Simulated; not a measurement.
# BaSnAg2Se4, PBE with spin-orbit coupling: a self-consistent calculation at fixed positions

Program: an electronic-structure code (development build), plane waves with its own PAW datasets. The cell is strained, with displaced atoms. It was generated, and needn't be a real material.

## Input

Lengths are in Å, energies in eV and positions fractional. Keys for the starting density, mixing and convergence are left out.

```yaml
crystal:
  lattice:
    - [-3.652181, 3.780107, 4.077354]
    - [3.651902, -3.940945, 4.221787]
    - [3.556352, 3.850023, -4.222025]
  atoms:
    - { symbol: Ba, position: [0.994291, 0.999162, 0.024273] }
    - { symbol: Sn, position: [0.502811, 0.507249, 0.997916] }
    - { symbol: Ag, position: [0.705404, 0.183098, 0.497311] }
    - { symbol: Ag, position: [0.302691, 0.826072, 0.466237] }
    - { symbol: Se, position: [0.503565, 0.543367, 0.422149] }
    - { symbol: Se, position: [0.169802, 0.150222, 0.638834] }
    - { symbol: Se, position: [0.49732, 0.877397, 0.993694] }
    - { symbol: Se, position: [0.858551, 0.471856, 0.002837] }
kpoints:
  mp_grid: { grid: [3, 4, 4], shift: [0.0, 0.0, 0.5] }
magnetization:
  noncollinear: true
  spin_orbit: true
scf:
  occupations: { method: fermi_dirac }
hamiltonian:
  pseudopotentials: { kind: paw_fr }
  xc: pbe
basis:
  ecutwfc: 420
```

## Result

- Free energy: -49048.4296 eV per cell, -6131.0537 eV per atom (its zero depends on the PAW datasets)
- Energy extrapolated to zero smearing: -49048.4284 eV per cell
- Valence electrons: 126
- k-points at the start of the run: 24
- Spin: spinor wavefunctions, with every site's spin moment under 0.01 μB

Electrons near each atom are the smooth valence density's integral over a sphere (radii in Å: Ba 1.40, Sn 1.40, Ag 1.40, Se 1.40). The spheres may overlap, only waves up to 11 Å⁻¹ are summed, and the values aren't ionic charges.

| Atom | Electrons |
|---|---|
| Ba 1 | 7.33 |
| Sn 2 | 12.49 |
| Ag 3 | 17.94 |
| Ag 4 | 18.04 |
| Se 5 | 14.97 |
| Se 6 | 15.24 |
| Se 7 | 15.04 |
| Se 8 | 15.10 |

Long-wave Fourier components of the smooth valence density, as its integral over the cell times exp(-iG·r), in electrons:

| h k l | d, Å | Re | Im |
|---|---|---|---|
| 0 1 -1 | 5.723 | -29.2 | 2.21 |
| 1 0 0 | 5.509 | -27.2 | -0.59 |
| 1 0 -1 | 5.442 | 1.25 | 7.03 |
| 0 1 0 | 5.438 | 0.71 | -0.13 |
| 1 -1 0 | 5.304 | -7.97 | 2.60 |
| 0 0 1 | 5.173 | -8.12 | -0.18 |
| 1 1 -1 | 4.147 | -34.3 | 4.28 |
| 1 -1 1 | 3.812 | 7.61 | 5.37 |
| 1 -1 -1 | 3.603 | 3.66 | -7.03 |
| 0 2 -1 | 3.309 | 26.6 | 32.8 |
| 1 1 -2 | 3.279 | 27.9 | -35.6 |
| 2 0 -1 | 3.227 | 27.7 | 24.9 |
| 1 1 0 | 3.195 | 23.8 | -32.9 |
| 1 -2 1 | 3.188 | 15.5 | 28.4 |

This state isn't known to be the ground state.
